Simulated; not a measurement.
# F6KYCs2, PBE: a self-consistent calculation at fixed positions

Program: an electronic-structure code (development build), plane waves with its own PAW datasets. The cell is disordered. It was generated, and needn't be a real material.

## Input

Lengths are in Å, energies in eV and positions fractional. Keys for the starting density, mixing and convergence are left out.

```yaml
crystal:
  lattice:
    - [6.079088, -0.288702, -1.540254]
    - [-1.075143, 5.877268, -0.450253]
    - [-1.027124, -0.06764, 6.714527]
  atoms:
    - { symbol: F, position: [0.893711, 0.538921, 0.850184] }
    - { symbol: F, position: [0.921566, 0.556157, 0.125879] }
    - { symbol: F, position: [0.307064, 0.822882, 0.763841] }
    - { symbol: F, position: [0.196145, 0.770868, 0.213053] }
    - { symbol: F, position: [0.777229, 0.269138, 0.359774] }
    - { symbol: F, position: [0.268349, 0.781818, 0.995063] }
    - { symbol: K, position: [0.270283, 0.406654, 0.476727] }
    - { symbol: "Y", position: [0.352748, 0.387973, 0.99858] }
    - { symbol: Cs, position: [0.781923, 0.075, 0.967687] }
    - { symbol: Cs, position: [0.831551, 0.750804, 0.470356] }
kpoints:
  mp_grid: { grid: [3, 3, 3], shift: [0.5, 0.0, 0.0] }
magnetization:
  spin_polarized: false
scf:
  occupations: { method: fermi_dirac }
  lower_state_search: "off"
hamiltonian:
  pseudopotentials: { kind: paw }
  xc: pbe
basis:
  ecutwfc: 420
```

## Result

- Free energy: -21573.0189 eV per cell, -2157.3019 eV per atom (its zero depends on the PAW datasets)
- Energy extrapolated to zero smearing: -21572.9052 eV per cell
- Valence electrons: 80
- k-points at the start of the run: 14
- Spin: not polarised

Electrons near each atom are the smooth valence density's integral over a sphere (radii in Å: F 0.96, K 1.40, Y 1.40, Cs 1.40). The spheres may overlap, only waves up to 11 Å⁻¹ are summed, and the values aren't ionic charges.

| Atom | Electrons |
|---|---|
| F 1 | 6.64 |
| F 2 | 6.65 |
| F 3 | 6.65 |
| F 4 | 6.61 |
| F 5 | 6.64 |
| F 6 | 6.61 |
| K 7 | 7.85 |
| Y 8 | 8.61 |
| Cs 9 | 6.70 |
| Cs 10 | 6.71 |

Long-wave Fourier components of the smooth valence density, as its integral over the cell times exp(-iG·r), in electrons:

| h k l | d, Å | Re | Im |
|---|---|---|---|
| 0 0 1 | 6.189 | 14.1 | -5.10 |
| 0 1 0 | 5.804 | -15.3 | 10.3 |
| 1 0 0 | 5.613 | 9.83 | -7.08 |
| 1 0 -1 | 5.399 | -2.82 | -1.29 |
| 1 -1 0 | 4.634 | -18.2 | -4.39 |
| 0 1 -1 | 4.590 | 2.20 | 2.34 |
| 1 -1 -1 | 4.172 | -10.1 | -6.03 |
| 0 1 1 | 3.950 | -4.97 | 9.88 |
| 1 1 -1 | 3.765 | -1.40 | 4.00 |
| 1 1 0 | 3.621 | 5.90 | 6.62 |
| 1 0 1 | 3.505 | 4.29 | -10.7 |
| 1 -1 1 | 3.373 | -11.8 | -2.44 |
| 1 0 -2 | 3.350 | 4.73 | -0.75 |
| 0 0 2 | 3.095 | 7.95 | 8.17 |

This state isn't known to be the ground state.
